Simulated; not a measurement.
# CaTiO3, r2SCAN0: a self-consistent calculation at fixed positions

Program: an electronic-structure code (development build), plane waves with its own PAW datasets. The cell matches entry 1011211 of the Crystallography Open Database, at 1.004 times its volume per atom.

## Input

Lengths are in Å, energies in eV and positions fractional. Keys for the starting density, mixing and convergence are left out.

```yaml
crystal:
  lattice:
    - [3.80053959, 0.0, 0.0]
    - [0.0, 3.80053959, 0.0]
    - [0.0, 0.0, 3.80053959]
  atoms:
    - { symbol: Ca, position: [0.0, 0.0, 0.0], spin: 0.0 }
    - { symbol: Ti, position: [0.5, 0.5, 0.5], spin: 1.0 }
    - { symbol: O, position: [0.5, 0.5, 0.0], spin: 0.0 }
    - { symbol: O, position: [0.0, 0.5, 0.5], spin: 0.0 }
    - { symbol: O, position: [0.5, 0.0, 0.5], spin: 0.0 }
kpoints:
  mp_grid: { grid: [3, 3, 3], shift: [0, 0, 0] }
magnetization:
  spin_polarized: true
scf:
  occupations: { method: fermi_dirac }
hamiltonian:
  pseudopotentials: { kind: paw }
  xc: r2scan0
basis:
  ecutwfc: 500
```

## Result

The hybrid ran on the mesh above. Its free energy and density were then corrected to a 5×5×5 mesh, by adding the change that an r2SCAN run showed between the two meshes.

- Free energy: -6038.2441 eV per cell, -1207.6488 eV per atom (its zero depends on the PAW datasets)
- Valence electrons: 40
- k-points at the start of the run: 4
- Spin: collinear, with every site's spin moment under 0.01 μB

Electrons near each atom are the smooth valence density's integral over a sphere (radii in Å: Ca 1.40, Ti 1.40, O 0.95). The spheres may overlap, only waves up to 11 Å⁻¹ are summed, and the values aren't ionic charges.

| Atom | Electrons |
|---|---|
| Ca 1 | 8.33 |
| Ti 2 | 12.49 |
| O 3 | 5.85 |
| O 4 | 5.85 |
| O 5 | 5.85 |

Long-wave Fourier components of the smooth valence density, as its integral over the cell times exp(-iG·r), in electrons:

| h k l | d, Å | Re | Im |
|---|---|---|---|
| 0 0 1 | 3.800 | -6.84 | 0.00 |
| 0 1 0 | 3.800 | -6.84 | 0.00 |
| 1 0 0 | 3.800 | -6.84 | 0.00 |
| 0 1 1 | 2.687 | 7.28 | 0.00 |
| 0 1 -1 | 2.687 | 7.28 | 0.00 |
| 1 0 1 | 2.687 | 7.28 | 0.00 |
| 1 0 -1 | 2.687 | 7.28 | 0.00 |
| 1 1 0 | 2.687 | 7.28 | 0.00 |
| 1 -1 0 | 2.687 | 7.28 | 0.00 |
| 1 1 1 | 2.194 | 9.19 | 0.00 |
| 1 1 -1 | 2.194 | 9.19 | 0.00 |
| 1 -1 1 | 2.194 | 9.19 | 0.00 |
| 1 -1 -1 | 2.194 | 9.19 | 0.00 |
| 0 0 2 | 1.900 | 16.3 | 0.00 |

This state isn't known to be the ground state. A hybrid can settle in a wrong state on a partly filled d or f shell, so these values are doubtful.
